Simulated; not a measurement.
# NbRu3, PBE0: a self-consistent calculation at fixed positions

Program: an electronic-structure code (development build), plane waves with its own PAW datasets. The cell is a known structure type with other elements put in, at an estimated volume. It was generated, and needn't be a real material.

## Input

Lengths are in Å, energies in eV and positions fractional. Keys for the starting density, mixing and convergence are left out.

```yaml
crystal:
  lattice:
    - [3.845214, 0.0, 0.0]
    - [0.0, 3.845214, 0.0]
    - [0.0, 0.0, 3.845214]
  atoms:
    - { symbol: Nb, position: [0.0, 0.0, 0.0] }
    - { symbol: Ru, position: [0.0, 0.5, 0.5] }
    - { symbol: Ru, position: [0.5, 0.0, 0.5] }
    - { symbol: Ru, position: [0.5, 0.5, 0.0] }
kpoints:
  mp_grid: { grid: [3, 3, 3], shift: [0, 0, 0] }
magnetization:
  spin_polarized: false
scf:
  occupations: { method: fermi_dirac, width: 0.012 }
hamiltonian:
  pseudopotentials: { kind: paw }
  xc: pbe0
basis:
  ecutwfc: 420
```

## Result

The hybrid ran on the mesh above. Its free energy and density were then corrected to a 5×5×5 mesh, by adding the change that a PBE run showed between the two meshes.

- Free energy: -22194.0651 eV per cell, -5548.5163 eV per atom (its zero depends on the PAW datasets)
- Valence electrons: 61
- k-points at the start of the run: 4
- Spin: not polarised

Electrons near each atom are the smooth valence density's integral over a sphere (radii in Å: Nb 1.40, Ru 1.40). The spheres may overlap, only waves up to 11 Å⁻¹ are summed, and the values aren't ionic charges.

| Atom | Electrons |
|---|---|
| Nb 1 | 11.57 |
| Ru 2 | 15.47 |
| Ru 3 | 15.47 |
| Ru 4 | 15.47 |

Long-wave Fourier components of the smooth valence density, as its integral over the cell times exp(-iG·r), in electrons:

| h k l | d, Å | Re | Im |
|---|---|---|---|
| 0 0 1 | 3.845 | -3.11 | 0.00 |
| 0 1 0 | 3.845 | -3.11 | 0.00 |
| 1 0 0 | 3.845 | -3.11 | 0.00 |
| 0 1 1 | 2.719 | -2.81 | 0.00 |
| 0 1 -1 | 2.719 | -2.81 | 0.00 |
| 1 0 1 | 2.719 | -2.81 | 0.00 |
| 1 0 -1 | 2.719 | -2.81 | 0.00 |
| 1 1 0 | 2.719 | -2.81 | 0.00 |
| 1 -1 0 | 2.719 | -2.81 | 0.00 |
| 1 1 1 | 2.220 | 24.6 | 0.00 |
| 1 1 -1 | 2.220 | 24.6 | 0.00 |
| 1 -1 1 | 2.220 | 24.6 | 0.00 |
| 1 -1 -1 | 2.220 | 24.6 | 0.00 |
| 0 0 2 | 1.923 | 19.4 | 0.00 |

This state isn't known to be the ground state.
